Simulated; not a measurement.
# CaSnB2O6, PBE: a self-consistent calculation at fixed positions

Program: an electronic-structure code (development build), plane waves with its own PAW datasets. The cell is strained, with displaced atoms. It was generated, and needn't be a real material.

## Input

Lengths are in Å, energies in eV and positions fractional. Keys for the starting density, mixing and convergence are left out.

```yaml
crystal:
  lattice:
    - [2.328742, 4.286777, -0.00881]
    - [-2.50969, 4.391247, 0.01954]
    - [-2.480653, 1.505404, 5.293026]
  atoms:
    - { symbol: Ca, position: [0.985875, 0.996008, 0.009392] }
    - { symbol: Sn, position: [0.495081, 0.005023, 0.479004] }
    - { symbol: B, position: [0.237223, 0.535986, 0.704044] }
    - { symbol: B, position: [0.764133, 0.488833, 0.278458] }
    - { symbol: O, position: [0.521036, 0.208673, 0.742862] }
    - { symbol: O, position: [0.272254, 0.80203, 0.722743] }
    - { symbol: O, position: [0.949228, 0.529745, 0.730332] }
    - { symbol: O, position: [0.473075, 0.787952, 0.276853] }
    - { symbol: O, position: [0.700567, 0.228687, 0.282946] }
    - { symbol: O, position: [0.069762, 0.441316, 0.264695] }
kpoints:
  mp_grid: { grid: [5, 5, 4], shift: [0.5, 0.0, 0.0] }
magnetization:
  spin_polarized: false
scf:
  occupations: { method: fermi_dirac }
  lower_state_search: "off"
hamiltonian:
  pseudopotentials: { kind: paw }
  xc: pbe
basis:
  ecutwfc: 420
```

## Result

- Free energy: -11565.3662 eV per cell, -1156.5366 eV per atom (its zero depends on the PAW datasets)
- Energy extrapolated to zero smearing: -11565.3662 eV per cell
- Valence electrons: 66
- k-points at the start of the run: 51
- Spin: not polarised

Electrons near each atom are the smooth valence density's integral over a sphere (radii in Å: Ca 1.40, Sn 1.40, B 1.15, O 0.95). The spheres may overlap, only waves up to 11 Å⁻¹ are summed, and the values aren't ionic charges.

| Atom | Electrons |
|---|---|
| Ca 1 | 8.56 |
| Sn 2 | 12.94 |
| B 3 | 4.58 |
| B 4 | 4.63 |
| O 5 | 5.84 |
| O 6 | 5.80 |
| O 7 | 5.83 |
| O 8 | 5.89 |
| O 9 | 5.87 |
| O 10 | 5.95 |

Long-wave Fourier components of the smooth valence density, as the integral over the cell of the density times exp(-iG·r), in electrons:

| h k l | d, Å | Re | Im |
|---|---|---|---|
| 0 0 1 | 5.277 | -8.63 | -1.75 |
| 1 1 0 | 4.180 | -4.78 | 0.35 |
| 0 1 1 | 4.163 | -4.94 | -0.75 |
| 1 0 0 | 4.004 | -5.60 | -0.65 |
| 1 1 1 | 3.806 | 7.79 | 2.03 |
| 0 1 0 | 3.761 | 8.12 | -1.02 |
| 1 0 -1 | 3.688 | 8.85 | -0.75 |
| 0 1 2 | 2.929 | 21.4 | 2.73 |
| 1 1 -1 | 2.920 | 18.8 | 0.43 |
| 1 0 1 | 2.851 | 19.2 | 2.24 |
| 0 0 2 | 2.638 | -13.5 | 2.12 |
| 1 1 2 | 2.560 | 0.87 | -1.25 |
| 0 1 -1 | 2.536 | 0.96 | 0.54 |
| 1 2 1 | 2.529 | 3.39 | 1.93 |

This state isn't known to be the ground state.
